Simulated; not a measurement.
# La2Sn2F10, a composed functional: a self-consistent calculation at fixed positions

Program: an electronic-structure code (development build), plane waves with its own PAW datasets. The cell is a known structure type with other elements put in, then strained and with its atoms displaced. It was generated, and needn't be a real material.

## Input

Lengths are in Å, energies in eV and positions fractional. Keys for the starting density, mixing and convergence are left out.

```yaml
crystal:
  lattice:
    - [4.661498, 3.377366, 0.011789]
    - [4.676498, -3.398054, 0.012124]
    - [3.315696, -0.007033, -7.142883]
  atoms:
    - { symbol: La, position: [0.515025, 0.445583, 0.748348] }
    - { symbol: La, position: [0.492767, 0.550575, 0.257438] }
    - { symbol: Sn, position: [0.989753, 0.019789, 0.003604] }
    - { symbol: Sn, position: [0.01463, 0.011738, 0.49015] }
    - { symbol: F, position: [0.918501, 0.06552, 0.762354] }
    - { symbol: F, position: [0.034532, 0.95254, 0.250208] }
    - { symbol: F, position: [0.724803, 0.295595, 0.044926] }
    - { symbol: F, position: [0.723812, 0.280668, 0.479197] }
    - { symbol: F, position: [0.274684, 0.721018, 0.975791] }
    - { symbol: F, position: [0.276694, 0.742827, 0.52904] }
    - { symbol: F, position: [0.741746, 0.813811, 0.102258] }
    - { symbol: F, position: [0.176523, 0.222087, 0.400014] }
    - { symbol: F, position: [0.234214, 0.218435, 0.888637] }
    - { symbol: F, position: [0.794023, 0.769055, 0.60843] }
kpoints:
  mp_grid: { grid: [4, 4, 3], shift: [0.5, 0.0, 0.5] }
magnetization:
  spin_polarized: false
scf:
  occupations: { method: fermi_dirac }
  lower_state_search: "off"
hamiltonian:
  pseudopotentials: { kind: paw }
  xc: { exchange: { rpbe: 0.54, rpw86: 0.46 }, correlation: pbesol }
total_charge: -1
basis:
  ecutwfc: 420
```

## Result

- Free energy: -32837.2833 eV per cell, -2345.5202 eV per atom (its zero depends on the PAW datasets)
- Energy extrapolated to zero smearing: -32837.0807 eV per cell
- Valence electrons: 121
- k-points at the start of the run: 24
- Spin: not polarised

Electrons near each atom are the smooth valence density's integral over a sphere (radii in Å: La 1.40, Sn 1.40, F 0.96). The spheres may overlap, only waves up to 11 Å⁻¹ are summed, and the values aren't ionic charges.

| Atom | Electrons |
|---|---|
| La 1 | 8.40 |
| La 2 | 8.43 |
| Sn 3 | 13.57 |
| Sn 4 | 14.64 |
| F 5 | 6.82 |
| F 6 | 6.86 |
| F 7 | 6.85 |
| F 8 | 6.86 |
| F 9 | 6.78 |
| F 10 | 6.88 |
| F 11 | 6.84 |
| F 12 | 7.07 |
| F 13 | 6.87 |
| F 14 | 6.77 |

Long-wave Fourier components of the smooth valence density, as its integral over the cell times exp(-iG·r), in electrons:

| h k l | d, Å | Re | Im |
|---|---|---|---|
| 0 0 1 | 7.151 | -0.33 | -0.95 |
| 0 1 0 | 5.304 | 21.3 | -3.05 |
| 1 0 0 | 5.283 | 20.0 | 2.30 |
| 0 1 1 | 4.921 | 5.17 | -2.02 |
| 1 0 1 | 4.904 | -2.52 | 0.32 |
| 1 1 1 | 4.585 | -5.70 | 0.58 |
| 1 1 0 | 4.240 | 46.9 | -3.78 |
| 0 1 -1 | 3.809 | -2.36 | 0.98 |
| 1 0 -1 | 3.801 | -2.20 | 2.81 |
| 0 0 2 | 3.576 | 23.8 | -0.05 |
| 1 1 2 | 3.567 | 21.9 | -3.87 |
| 0 1 2 | 3.407 | 34.5 | 0.43 |
| 1 0 2 | 3.402 | 37.1 | 0.91 |
| 1 -1 0 | 3.388 | 35.9 | 4.25 |

This state isn't known to be the ground state.
